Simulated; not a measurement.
# Nd3Sn, PBE +U: a self-consistent calculation at fixed positions

Program: an electronic-structure code (development build), plane waves with its own PAW datasets. The cell is a known structure type with other elements put in, at an estimated volume. It was generated, and needn't be a real material.

## Input

Lengths are in Å, energies in eV and positions fractional. Keys for the starting density, mixing and convergence are left out.

```yaml
crystal:
  lattice:
    - [5.50952237, 0.0, 0.0]
    - [0.0, 5.50952237, 0.0]
    - [0.0, 0.0, 5.50952237]
  atoms:
    - { symbol: Nd, position: [0.0, 0.5, 0.5] }
    - { symbol: Nd, position: [0.5, 0.0, 0.5] }
    - { symbol: Nd, position: [0.5, 0.5, 0.0] }
    - { symbol: Sn, position: [0.0, 0.0, 0.0] }
kpoints:
  mp_grid: { grid: [3, 3, 3], shift: [0.5, 0.5, 0.5] }
magnetization:
  spin_polarized: true
scf:
  occupations: { method: fermi_dirac }
hamiltonian:
  pseudopotentials: { kind: paw }
  xc: pbe
  hubbard:
    projectors: all-electron-ortho-atomic
    sites: [{ species: Nd, l: f, u_eff: 4.44 }]
basis:
  ecutwfc: 420
```

## Result

- Free energy: -28016.2045 eV per cell, -7004.0511 eV per atom (its zero depends on the PAW datasets)
- Energy extrapolated to zero smearing: -28016.1502 eV per cell
- Valence electrons: 56
- k-points at the start of the run: 14 (the crystal's symmetry wasn't imposed)
- Spin: collinear
- Total spin moment of the cell: about 12.2 μB

Electrons near each atom are the smooth valence density's integral over a sphere (radii in Å: Nd 1.40, Sn 1.40). The spheres may overlap, only waves up to 11 Å⁻¹ are summed, and the values aren't ionic charges. The spin moments are the program's own, from other spheres that don't overlap.

| Atom | Electrons | Spin moment, μB |
|---|---|---|
| Nd 1 | 11.60 | 3.96 |
| Nd 2 | 11.60 | 3.96 |
| Nd 3 | 11.60 | 3.96 |
| Sn 4 | 12.12 | -0.12 |

Long-wave Fourier components of the smooth valence density, as its integral over the cell times exp(-iG·r), in electrons:

| h k l | d, Å | Re | Im |
|---|---|---|---|
| 0 0 1 | 5.510 | 0.92 | 0.00 |
| 0 1 0 | 5.510 | 0.92 | 0.00 |
| 1 0 0 | 5.510 | 0.92 | 0.00 |
| 0 1 1 | 3.896 | 1.37 | 0.00 |
| 0 1 -1 | 3.896 | 1.37 | 0.00 |
| 1 0 1 | 3.896 | 1.37 | 0.00 |
| 1 0 -1 | 3.896 | 1.37 | 0.00 |
| 1 1 0 | 3.896 | 1.37 | 0.00 |
| 1 -1 0 | 3.896 | 1.37 | 0.00 |
| 1 1 1 | 3.181 | 29.9 | 0.00 |
| 1 1 -1 | 3.181 | 29.9 | 0.00 |
| 1 -1 1 | 3.181 | 29.9 | 0.00 |
| 1 -1 -1 | 3.181 | 29.9 | 0.00 |
| 0 0 2 | 2.755 | 25.8 | 0.00 |

This state isn't known to be the ground state. An open f shell has many self-consistent states, and a run often ends in a higher one.
